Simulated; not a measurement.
# Fe10Si6, PBE: a self-consistent calculation at fixed positions

Program: an electronic-structure code (development build), plane waves with its own PAW datasets. The cell matches entry 9014763 of the Crystallography Open Database, at 0.983 times its volume per atom.

## Input

Lengths are in Å, energies in eV and positions fractional. Keys for the starting density, mixing and convergence are left out.

```yaml
crystal:
  lattice:
    - [6.652163, 0.0, 0.0]
    - [-3.326081, 5.760946, 0.0]
    - [0.0, 0.0, 4.640327]
  atoms:
    - { symbol: Fe, position: [0.33333, 0.66667, 0.0] }
    - { symbol: Fe, position: [0.66666, 0.33333, 0.5] }
    - { symbol: Fe, position: [0.66667, 0.33333, 0.0] }
    - { symbol: Fe, position: [0.33334, 0.66667, 0.5] }
    - { symbol: Fe, position: [0.2307, 0.0, 0.25] }
    - { symbol: Fe, position: [0.2307, 0.2307, 0.75] }
    - { symbol: Fe, position: [0.0, 0.2307, 0.25] }
    - { symbol: Fe, position: [0.7693, 0.0, 0.75] }
    - { symbol: Fe, position: [0.7693, 0.7693, 0.25] }
    - { symbol: Fe, position: [1.0, 0.7693, 0.75] }
    - { symbol: Si, position: [0.597, 0.0, 0.25] }
    - { symbol: Si, position: [0.597, 0.597, 0.75] }
    - { symbol: Si, position: [1.0, 0.597, 0.25] }
    - { symbol: Si, position: [0.403, 0.0, 0.75] }
    - { symbol: Si, position: [0.403, 0.403, 0.25] }
    - { symbol: Si, position: [0.0, 0.403, 0.75] }
kpoints:
  mp_grid: { grid: [3, 3, 4], shift: [0.0, 0.0, 0.0] }
magnetization:
  spin_polarized: false
scf:
  occupations: { method: fermi_dirac }
  lower_state_search: "off"
hamiltonian:
  pseudopotentials: { kind: paw }
  xc: pbe
basis:
  ecutwfc: 420
```

## Result

- Free energy: -48624.4941 eV per cell, -3039.0309 eV per atom (its zero depends on the PAW datasets)
- Energy extrapolated to zero smearing: -48624.0885 eV per cell
- Valence electrons: 184
- k-points at the start of the run: 9
- Spin: not polarised

Electrons near each atom are the smooth valence density's integral over a sphere (radii in Å: Fe 1.40, Si 1.40). The spheres may overlap, only waves up to 11 Å⁻¹ are summed, and the values aren't ionic charges.

| Atom | Electrons |
|---|---|
| Fe 1 | 16.67 |
| Fe 2 | 16.67 |
| Fe 3 | 16.67 |
| Fe 4 | 16.67 |
| Fe 5 | 16.00 |
| Fe 6 | 16.00 |
| Fe 7 | 16.00 |
| Fe 8 | 16.00 |
| Fe 9 | 16.00 |
| Fe 10 | 16.00 |
| Si 11 | 4.19 |
| Si 12 | 4.19 |
| Si 13 | 4.19 |
| Si 14 | 4.19 |
| Si 15 | 4.19 |
| Si 16 | 4.19 |

Long-wave Fourier components of the smooth valence density, as its integral over the cell times exp(-iG·r), in electrons:

| h k l | d, Å | Re | Im |
|---|---|---|---|
| 0 1 0 | 5.761 | 3.37 | 0.00 |
| 1 -1 0 | 5.761 | 3.37 | 0.00 |
| 1 0 0 | 5.761 | 3.37 | 0.00 |
| 1 1 0 | 3.326 | 27.4 | 0.00 |
| 1 -2 0 | 3.326 | 27.4 | 0.00 |
| 2 -1 0 | 3.326 | 27.4 | 0.00 |
| 0 2 0 | 2.881 | -40.3 | 0.00 |
| 2 -2 0 | 2.881 | -40.3 | 0.00 |
| 2 0 0 | 2.881 | -40.3 | 0.00 |
| 1 1 1 | 2.703 | -34.2 | 0.00 |
| 1 1 -1 | 2.703 | 34.2 | 0.00 |
| 1 -2 1 | 2.703 | -34.2 | 0.00 |
| 1 -2 -1 | 2.703 | 34.2 | 0.00 |
| 2 -1 1 | 2.703 | 34.2 | 0.00 |

This state isn't known to be the ground state.
